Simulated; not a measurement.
# KCo, PBEsol: a self-consistent calculation at fixed positions

Program: an electronic-structure code (development build), plane waves with its own PAW datasets. The cell is a known structure type with other elements put in, at an estimated volume. It was generated, and needn't be a real material.

## Input

Lengths are in Å, energies in eV and positions fractional. Keys for the starting density, mixing and convergence are left out.

```yaml
crystal:
  lattice:
    - [3.588091, 0.0, 0.0]
    - [0.0, 3.588091, 0.0]
    - [0.0, 0.0, 3.588091]
  atoms:
    - { symbol: K, position: [0.0, 0.0, 0.0] }
    - { symbol: Co, position: [0.5, 0.5, 0.5] }
kpoints:
  mp_grid: { grid: [5, 5, 5], shift: [0.0, 0.0, 0.0] }
magnetization:
  spin_polarized: false
scf:
  occupations: { method: gaussian, width: 0.0791 }
  lower_state_search: "off"
hamiltonian:
  pseudopotentials: { kind: paw }
  xc: pbesol
basis:
  ecutwfc: 420
```

## Result

- Free energy: -6605.0659 eV per cell, -3302.5329 eV per atom (its zero depends on the PAW datasets)
- Energy extrapolated to zero smearing: -6605.0418 eV per cell
- Valence electrons: 26
- k-points at the start of the run: 10
- Spin: not polarised

Electrons near each atom are the smooth valence density's integral over a sphere (radii in Å: K 1.40, Co 1.39). The spheres may overlap, only waves up to 11 Å⁻¹ are summed, and the values aren't ionic charges.

| Atom | Electrons |
|---|---|
| K 1 | 8.04 |
| Co 2 | 16.05 |

Long-wave Fourier components of the smooth valence density, as its integral over the cell times exp(-iG·r), in electrons:

| h k l | d, Å | Re | Im |
|---|---|---|---|
| 0 0 1 | 3.588 | -7.85 | 0.00 |
| 0 1 0 | 3.588 | -7.85 | 0.00 |
| 1 0 0 | 3.588 | -7.85 | 0.00 |
| 0 1 1 | 2.537 | 15.7 | 0.00 |
| 0 1 -1 | 2.537 | 15.7 | 0.00 |
| 1 0 1 | 2.537 | 15.7 | 0.00 |
| 1 0 -1 | 2.537 | 15.7 | 0.00 |
| 1 1 0 | 2.537 | 15.7 | 0.00 |
| 1 -1 0 | 2.537 | 15.7 | 0.00 |
| 1 1 1 | 2.072 | -6.78 | 0.00 |
| 1 1 -1 | 2.072 | -6.78 | 0.00 |
| 1 -1 1 | 2.072 | -6.78 | 0.00 |
| 1 -1 -1 | 2.072 | -6.78 | 0.00 |
| 0 0 2 | 1.794 | 11.1 | 0.00 |

This state isn't known to be the ground state.
